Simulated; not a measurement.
# F6TaPb, PBE: a self-consistent calculation at fixed positions

Program: an electronic-structure code (development build), plane waves with its own PAW datasets. The cell is a known structure type with other elements put in, at an estimated volume. It was generated, and needn't be a real material.

## Input

Lengths are in Å, energies in eV and positions fractional. Keys for the starting density, mixing and convergence are left out.

```yaml
crystal:
  lattice:
    - [4.74069, 0.0, 0.0]
    - [-0.56378, 4.707048, 0.0]
    - [-0.56378, -0.635338, 4.663973]
  atoms:
    - { symbol: F, position: [0.272, 0.272, 0.861] }
    - { symbol: F, position: [0.861, 0.272, 0.272] }
    - { symbol: F, position: [0.272, 0.861, 0.272] }
    - { symbol: F, position: [0.728, 0.728, 0.139] }
    - { symbol: F, position: [0.728, 0.139, 0.728] }
    - { symbol: F, position: [0.139, 0.728, 0.728] }
    - { symbol: Ta, position: [0.5, 0.5, 0.5] }
    - { symbol: Pb, position: [0.0, 0.0, 0.0] }
kpoints:
  mp_grid: { grid: [4, 4, 4], shift: [0.5, 0.5, 0.5] }
magnetization:
  spin_polarized: false
scf:
  occupations: { method: fermi_dirac, width: 0.0689 }
  lower_state_search: "off"
hamiltonian:
  pseudopotentials: { kind: paw }
  xc: pbe
basis:
  ecutwfc: 420
```

## Result

- Free energy: -26681.3538 eV per cell, -3335.1692 eV per atom (its zero depends on the PAW datasets)
- Energy extrapolated to zero smearing: -26681.2880 eV per cell
- Valence electrons: 69
- k-points at the start of the run: 10
- Spin: not polarised

Electrons near each atom are the smooth valence density's integral over a sphere (radii in Å: F 0.96, Ta 1.40, Pb 1.40). The spheres may overlap, only waves up to 11 Å⁻¹ are summed, and the values aren't ionic charges.

| Atom | Electrons |
|---|---|
| F 1 | 6.76 |
| F 2 | 6.76 |
| F 3 | 6.76 |
| F 4 | 6.76 |
| F 5 | 6.76 |
| F 6 | 6.76 |
| Ta 7 | 10.51 |
| Pb 8 | 13.11 |

Long-wave Fourier components of the smooth valence density, as its integral over the cell times exp(-iG·r), in electrons:

| h k l | d, Å | Re | Im |
|---|---|---|---|
| 1 0 0 | 4.664 | 5.71 | 0.00 |
| 0 1 0 | 4.664 | 5.71 | 0.00 |
| 0 0 1 | 4.664 | 5.71 | 0.00 |
| 1 -1 0 | 3.546 | 8.00 | 0.00 |
| 0 1 -1 | 3.546 | 8.00 | 0.00 |
| 1 0 -1 | 3.546 | 8.00 | 0.00 |
| 0 1 1 | 3.096 | 18.2 | 0.00 |
| 1 0 1 | 3.096 | 18.2 | 0.00 |
| 1 1 0 | 3.096 | 18.2 | 0.00 |
| 1 1 -1 | 2.823 | 10.1 | 0.00 |
| 1 -1 1 | 2.823 | 10.1 | 0.00 |
| 1 -1 -1 | 2.823 | 10.1 | 0.00 |
| 1 1 1 | 2.389 | -22.1 | 0.00 |
| 2 0 0 | 2.332 | -9.27 | 0.00 |

This state isn't known to be the ground state.
